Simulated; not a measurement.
# IrRu3B2, r2SCAN: a self-consistent calculation at fixed positions

Program: an electronic-structure code (development build), plane waves with its own PAW datasets. The cell is a known structure type with other elements put in, at an estimated volume. It was generated, and needn't be a real material.

## Input

Lengths are in Å, energies in eV and positions fractional. Keys for the starting density, mixing and convergence are left out.

```yaml
crystal:
  lattice:
    - [5.172953, 0.0, 0.0]
    - [-2.586476, 4.479909, 0.0]
    - [0.0, 0.0, 2.833592]
  atoms:
    - { symbol: Ir, position: [0.0, 0.0, 0.0] }
    - { symbol: Ru, position: [0.5, 0.0, 0.5] }
    - { symbol: Ru, position: [0.5, 0.5, 0.5] }
    - { symbol: Ru, position: [0.0, 0.5, 0.5] }
    - { symbol: B, position: [0.3333, 0.6667, 0.0] }
    - { symbol: B, position: [0.6666, 0.3333, 0.0] }
kpoints:
  mp_grid: { grid: [4, 4, 6], shift: [0.0, 0.0, 0.0] }
magnetization:
  spin_polarized: false
scf:
  occupations: { method: gaussian, width: 0.1495 }
  lower_state_search: "off"
hamiltonian:
  pseudopotentials: { kind: paw }
  xc: r2scan
basis:
  ecutwfc: 500
```

## Result

- Free energy: -29931.8305 eV per cell, -4988.6384 eV per atom (its zero depends on the PAW datasets)
- Energy extrapolated to zero smearing: -29931.7997 eV per cell
- Valence electrons: 71
- k-points at the start of the run: 28
- Spin: not polarised

Electrons near each atom are the smooth valence density's integral over a sphere (radii in Å: Ir 1.40, Ru 1.40, B 1.15). The spheres may overlap, only waves up to 11 Å⁻¹ are summed, and the values aren't ionic charges.

| Atom | Electrons |
|---|---|
| Ir 1 | 15.77 |
| Ru 2 | 16.02 |
| Ru 3 | 16.02 |
| Ru 4 | 16.02 |
| B 5 | 3.73 |
| B 6 | 3.73 |

Long-wave Fourier components of the smooth valence density, as its integral over the cell times exp(-iG·r), in electrons:

| h k l | d, Å | Re | Im |
|---|---|---|---|
| 0 1 0 | 4.480 | -1.48 | 0.00 |
| 1 0 0 | 4.480 | -1.48 | 0.00 |
| 1 -1 0 | 4.480 | -1.48 | 0.00 |
| 0 0 1 | 2.834 | -15.5 | 0.00 |
| 1 1 0 | 2.587 | 2.25 | 0.00 |
| 1 -2 0 | 2.587 | 2.25 | 0.00 |
| 2 -1 0 | 2.587 | 2.25 | 0.00 |
| 0 1 1 | 2.395 | 14.2 | 0.00 |
| 0 1 -1 | 2.395 | 14.2 | 0.00 |
| 1 0 1 | 2.395 | 14.2 | 0.00 |
| 1 0 -1 | 2.395 | 14.2 | 0.00 |
| 1 -1 1 | 2.395 | 14.2 | 0.00 |
| 1 -1 -1 | 2.395 | 14.2 | 0.00 |
| 0 2 0 | 2.240 | 26.8 | 0.00 |

This state isn't known to be the ground state.
